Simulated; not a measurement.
# Ru2O4, PBE +U: a self-consistent calculation at fixed positions

Program: an electronic-structure code (development build), plane waves with its own PAW datasets. The cell is a known structure type with other elements put in, at an estimated volume. It was generated, and needn't be a real material.

## Input

Lengths are in Å, energies in eV and positions fractional. Keys for the starting density, mixing and convergence are left out.

```yaml
crystal:
  lattice:
    - [4.63686451, 0.0, 0.0]
    - [0.0, 4.63686451, 0.0]
    - [0.0, 0.0, 3.04805066]
  symmetry: { detect: false, time_reversal: true }
  atoms:
    - { symbol: Ru, position: [0.0, 0.0, 0.0], spin: 4.0 }
    - { symbol: Ru, position: [0.5, 0.5, 0.5], spin: 4.0 }
    - { symbol: O, position: [0.304, 0.304, 0.0] }
    - { symbol: O, position: [0.696, 0.696, 0.0] }
    - { symbol: O, position: [0.804, 0.196, 0.5] }
    - { symbol: O, position: [0.196, 0.804, 0.5] }
kpoints:
  mp_grid: { grid: [4, 4, 6], shift: [0.5, 0.5, 0.0] }
magnetization:
  spin_polarized: true
scf:
  occupations: { method: gaussian, width: 0.0608 }
hamiltonian:
  pseudopotentials: { kind: paw }
  xc: pbe
  hubbard:
    projectors: all-electron-ortho-atomic
    sites: [{ species: Ru, l: d, u_eff: 3.08 }]
basis:
  ecutwfc: 420
```

## Result

- Free energy: -14017.9474 eV per cell, -2336.3246 eV per atom (its zero depends on the PAW datasets)
- Energy extrapolated to zero smearing: -14017.9472 eV per cell
- Valence electrons: 56
- k-points at the start of the run: 48
- Spin: collinear
- Total spin moment of the cell: about 0.0 μB

Electrons near each atom are the smooth valence density's integral over a sphere (radii in Å: Ru 1.40, O 0.95). The spheres may overlap, only waves up to 11 Å⁻¹ are summed, and the values aren't ionic charges. The spin moments are the program's own, from other spheres that don't overlap.

| Atom | Electrons | Spin moment, μB |
|---|---|---|
| Ru 1 | 15.60 | -1.04 |
| Ru 2 | 15.60 | 1.04 |
| O 3 | 5.73 | 0.03 |
| O 4 | 5.73 | 0.03 |
| O 5 | 5.73 | -0.03 |
| O 6 | 5.73 | -0.03 |

Long-wave Fourier components of the smooth valence density, as its integral over the cell times exp(-iG·r), in electrons:

| h k l | d, Å | Re | Im |
|---|---|---|---|
| 1 1 0 | 3.279 | 22.3 | 0.00 |
| 1 -1 0 | 3.279 | 22.3 | 0.00 |
| 0 1 1 | 2.547 | 10.8 | 0.00 |
| 0 1 -1 | 2.547 | 10.8 | 0.00 |
| 1 0 1 | 2.547 | 10.8 | 0.00 |
| 1 0 -1 | 2.547 | 10.8 | 0.00 |
| 0 2 0 | 2.318 | 3.31 | 0.00 |
| 2 0 0 | 2.318 | 3.31 | 0.00 |
| 1 1 1 | 2.232 | -12.1 | 0.00 |
| 1 1 -1 | 2.232 | -12.1 | 0.00 |
| 1 -1 1 | 2.232 | 12.1 | 0.00 |
| 1 -1 -1 | 2.232 | 12.1 | 0.00 |
| 1 2 0 | 2.074 | 7.64 | 0.00 |
| 1 -2 0 | 2.074 | -7.64 | 0.00 |

This state isn't known to be the ground state.
